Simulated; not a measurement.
# Hf4C4, a composed functional: a self-consistent calculation at fixed positions

Program: an electronic-structure code (development build), plane waves with its own PAW datasets. The cell is a known structure type with other elements put in, at an estimated volume, with no exact symmetry. It was generated, and needn't be a real material.

## Input

Lengths are in Å, energies in eV and positions fractional. Keys for the starting density, mixing and convergence are left out.

```yaml
crystal:
  lattice:
    - [-2.17195349, -0.06179842, 2.16788895]
    - [2.14003938, -4.48270563, 2.25957069]
    - [2.19853937, 4.41760877, 2.07087798]
  atoms:
    - { symbol: Hf, position: [0.003602, 0.010174, 0.022084] }
    - { symbol: Hf, position: [0.980159, 0.479378, 0.479338] }
    - { symbol: Hf, position: [0.548453, 0.000601, 0.493938] }
    - { symbol: Hf, position: [0.503732, 0.506008, 0.991485] }
    - { symbol: C, position: [0.00271, 0.252166, 0.756759] }
    - { symbol: C, position: [0.997648, 0.754299, 0.269324] }
    - { symbol: C, position: [0.4678, 0.239253, 0.23028] }
    - { symbol: C, position: [0.476778, 0.74528, 0.744243] }
kpoints:
  mp_grid: { grid: [4, 2, 2], shift: [0, 0, 0] }
magnetization:
  spin_polarized: false
scf:
  occupations: { method: fermi_dirac }
hamiltonian:
  pseudopotentials: { kind: paw }
  xc: { exchange: pbe, correlation: pbe, exx: { coeff: 0.273 } }
basis:
  ecutwfc: 420
```

## Result

The hybrid ran on the mesh above. Its free energy and density were then corrected to a 6×4×4 mesh, by adding the change that a PBE run showed between the two meshes.

- Free energy: -63884.2966 eV per cell, -7985.5371 eV per atom (its zero depends on the PAW datasets)
- Valence electrons: 120
- k-points at the start of the run: 12
- Spin: not polarised

Electrons near each atom are the smooth valence density's integral over a sphere (radii in Å: Hf 1.40, C 1.06). The spheres may overlap, only waves up to 11 Å⁻¹ are summed, and the values aren't ionic charges.

| Atom | Electrons |
|---|---|
| Hf 1 | 24.97 |
| Hf 2 | 24.84 |
| Hf 3 | 24.92 |
| Hf 4 | 24.81 |
| C 5 | 4.21 |
| C 6 | 4.28 |
| C 7 | 4.41 |
| C 8 | 4.08 |

Long-wave Fourier components of the smooth valence density, as its integral over the cell times exp(-iG·r), in electrons:

| h k l | d, Å | Re | Im |
|---|---|---|---|
| 0 1 0 | 5.097 | 0.35 | -3.53 |
| 0 0 1 | 4.998 | -0.01 | -5.53 |
| 0 1 -1 | 4.447 | 0.06 | 3.83 |
| 1 0 0 | 3.067 | 0.76 | 6.67 |
| 0 1 1 | 3.064 | -0.90 | -1.12 |
| 0 2 -1 | 2.691 | 0.11 | -3.32 |
| 1 1 0 | 2.652 | 0.91 | -1.52 |
| 0 1 -2 | 2.647 | 0.55 | 6.55 |
| 1 0 -1 | 2.643 | -1.28 | -2.27 |
| 1 -1 0 | 2.604 | 0.85 | 5.58 |
| 1 0 1 | 2.586 | -0.65 | -11.1 |
| 1 1 -1 | 2.573 | 53.0 | -5.20 |
| 0 2 0 | 2.549 | 53.1 | 0.48 |
| 0 0 2 | 2.499 | 51.8 | 2.54 |

This state isn't known to be the ground state.
